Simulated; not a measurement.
# Cu3ScO4, PBE +U: a self-consistent calculation at fixed positions

Program: an electronic-structure code (development build), plane waves with its own PAW datasets. The cell is a known structure type with other elements put in, then strained and with its atoms displaced. It was generated, and needn't be a real material.

## Input

Lengths are in Å, energies in eV and positions fractional. Keys for the starting density, mixing and convergence are left out.

```yaml
crystal:
  lattice:
    - [4.826186, -0.024872, 0.057531]
    - [-0.024872, 4.921994, 0.087787]
    - [0.057531, 0.087787, 4.792642]
  atoms:
    - { symbol: Cu, position: [0.499726, 0.017683, 0.016298] }
    - { symbol: Cu, position: [0.001508, 0.504637, 0.998336] }
    - { symbol: Cu, position: [0.00425, 0.991925, 0.510565] }
    - { symbol: Sc, position: [0.999968, 0.005553, 0.983824] }
    - { symbol: O, position: [0.254245, 0.253252, 0.243064] }
    - { symbol: O, position: [0.233787, 0.764022, 0.766468] }
    - { symbol: O, position: [0.74382, 0.770479, 0.242661] }
    - { symbol: O, position: [0.757433, 0.237354, 0.770188] }
kpoints:
  mp_grid: { grid: [4, 4, 4], shift: [0.0, 0.5, 0.5] }
magnetization:
  spin_polarized: false
scf:
  occupations: { method: fermi_dirac, width: 0.0676 }
  lower_state_search: "off"
hamiltonian:
  pseudopotentials: { kind: paw }
  xc: pbe
  hubbard:
    projectors: all-electron-ortho-atomic
    sites: [{ species: Cu, l: d, u_eff: 6.16 }]
basis:
  ecutwfc: 420
```

## Result

- Free energy: -24272.7990 eV per cell, -3034.0999 eV per atom (its zero depends on the PAW datasets)
- Energy extrapolated to zero smearing: -24272.7262 eV per cell
- Valence electrons: 92
- k-points at the start of the run: 32
- Spin: not polarised

Electrons near each atom are the smooth valence density's integral over a sphere (radii in Å: Cu 1.40, Sc 1.40, O 0.95). The spheres may overlap, only waves up to 11 Å⁻¹ are summed, and the values aren't ionic charges.

| Atom | Electrons |
|---|---|
| Cu 1 | 18.92 |
| Cu 2 | 18.72 |
| Cu 3 | 18.78 |
| Sc 4 | 10.90 |
| O 5 | 5.51 |
| O 6 | 5.60 |
| O 7 | 5.53 |
| O 8 | 5.60 |

Eigenvalues of the Hubbard occupation matrices (for one spin):

- Cu 1 3d: 0.92 0.95 0.97 0.98 0.99
- Cu 2 3d: 0.93 0.96 0.98 0.98 0.99
- Cu 3 3d: 0.95 0.96 0.97 0.98 0.99

Long-wave Fourier components of the smooth valence density, as its integral over the cell times exp(-iG·r), in electrons:

| h k l | d, Å | Re | Im |
|---|---|---|---|
| 0 1 0 | 4.919 | 26.8 | -0.85 |
| 1 0 0 | 4.825 | 25.7 | -0.60 |
| 0 0 1 | 4.789 | 26.8 | 0.39 |
| 0 1 1 | 3.496 | -8.47 | -2.07 |
| 1 -1 0 | 3.463 | -8.08 | -2.50 |
| 1 0 1 | 3.441 | -7.99 | 4.87 |
| 1 1 0 | 3.426 | -7.98 | 3.27 |
| 0 1 -1 | 3.371 | -7.96 | -2.65 |
| 1 0 -1 | 3.359 | -8.02 | -4.09 |
| 1 1 1 | 2.844 | -35.2 | 21.5 |
| 1 -1 -1 | 2.817 | -37.6 | 13.4 |
| 1 -1 1 | 2.796 | -35.8 | -14.4 |
| 1 1 -1 | 2.732 | -35.7 | -17.8 |
| 0 2 0 | 2.460 | 29.7 | -1.54 |

This state isn't known to be the ground state.
